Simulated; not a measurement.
# Co4Rh4As4, a composed functional: a self-consistent calculation at fixed positions

Program: an electronic-structure code (development build), plane waves with its own PAW datasets. The cell matches entry 1008977 of the Crystallography Open Database, at 1.026 times its volume per atom.

## Input

Lengths are in Å, energies in eV and positions fractional. Keys for the starting density, mixing and convergence are left out.

```yaml
crystal:
  lattice:
    - [5.9688702, 0.0, 0.0]
    - [0.0, 3.77820003, 0.0]
    - [0.0, 0.0, 7.08942018]
  atoms:
    - { symbol: Co, position: [0.86, 0.25, 0.06] }
    - { symbol: Co, position: [0.64, 0.75, 0.56] }
    - { symbol: Co, position: [0.36, 0.25, 0.44] }
    - { symbol: Co, position: [0.14, 0.75, 0.94] }
    - { symbol: Rh, position: [0.97, 0.25, 0.677] }
    - { symbol: Rh, position: [0.53, 0.75, 0.177] }
    - { symbol: Rh, position: [0.47, 0.25, 0.823] }
    - { symbol: Rh, position: [0.03, 0.75, 0.323] }
    - { symbol: As, position: [0.247, 0.25, 0.121] }
    - { symbol: As, position: [0.253, 0.75, 0.621] }
    - { symbol: As, position: [0.747, 0.25, 0.379] }
    - { symbol: As, position: [0.753, 0.75, 0.879] }
kpoints:
  mp_grid: { grid: [3, 5, 3], shift: [0.5, 0.5, 0.0] }
magnetization:
  spin_polarized: false
scf:
  occupations: { method: cold, width: 0.0328 }
  lower_state_search: "off"
hamiltonian:
  pseudopotentials: { kind: paw }
  xc: { exchange: { b88: 0.86, rpw86: 0.14 }, correlation: pbe }
basis:
  ecutwfc: 420
```

## Result

- Free energy: -65723.2117 eV per cell, -5476.9343 eV per atom (its zero depends on the PAW datasets)
- Energy extrapolated to zero smearing: -65723.2121 eV per cell
- Valence electrons: 196
- k-points at the start of the run: 12
- Spin: not polarised

Electrons near each atom are the smooth valence density's integral over a sphere (radii in Å: Co 1.39, Rh 1.40, As 1.40). The spheres may overlap, only waves up to 11 Å⁻¹ are summed, and the values aren't ionic charges.

| Atom | Electrons |
|---|---|
| Co 1 | 17.07 |
| Co 2 | 17.07 |
| Co 3 | 17.07 |
| Co 4 | 17.07 |
| Rh 5 | 16.30 |
| Rh 6 | 16.30 |
| Rh 7 | 16.30 |
| Rh 8 | 16.30 |
| As 9 | 14.57 |
| As 10 | 14.57 |
| As 11 | 14.57 |
| As 12 | 14.57 |

Long-wave Fourier components of the smooth valence density, as its integral over the cell times exp(-iG·r), in electrons:

| h k l | d, Å | Re | Im |
|---|---|---|---|
| 1 0 1 | 4.566 | 11.8 | 0.00 |
| 1 0 -1 | 4.566 | 11.8 | 0.00 |
| 0 0 2 | 3.545 | 12.6 | 0.00 |
| 0 1 1 | 3.334 | -7.33 | 0.00 |
| 0 1 -1 | 3.334 | 7.33 | 0.00 |
| 1 0 2 | 3.048 | -7.04 | 0.00 |
| 1 0 -2 | 3.048 | 7.04 | 0.00 |
| 2 0 0 | 2.984 | -9.51 | 0.00 |
| 1 1 1 | 2.911 | 3.70 | 0.00 |
| 1 1 -1 | 2.911 | 3.70 | 0.00 |
| 1 -1 1 | 2.911 | -3.70 | 0.00 |
| 1 -1 -1 | 2.911 | -3.70 | 0.00 |
| 2 0 1 | 2.751 | 3.36 | 0.00 |
| 2 0 -1 | 2.751 | -3.36 | 0.00 |

This state isn't known to be the ground state.
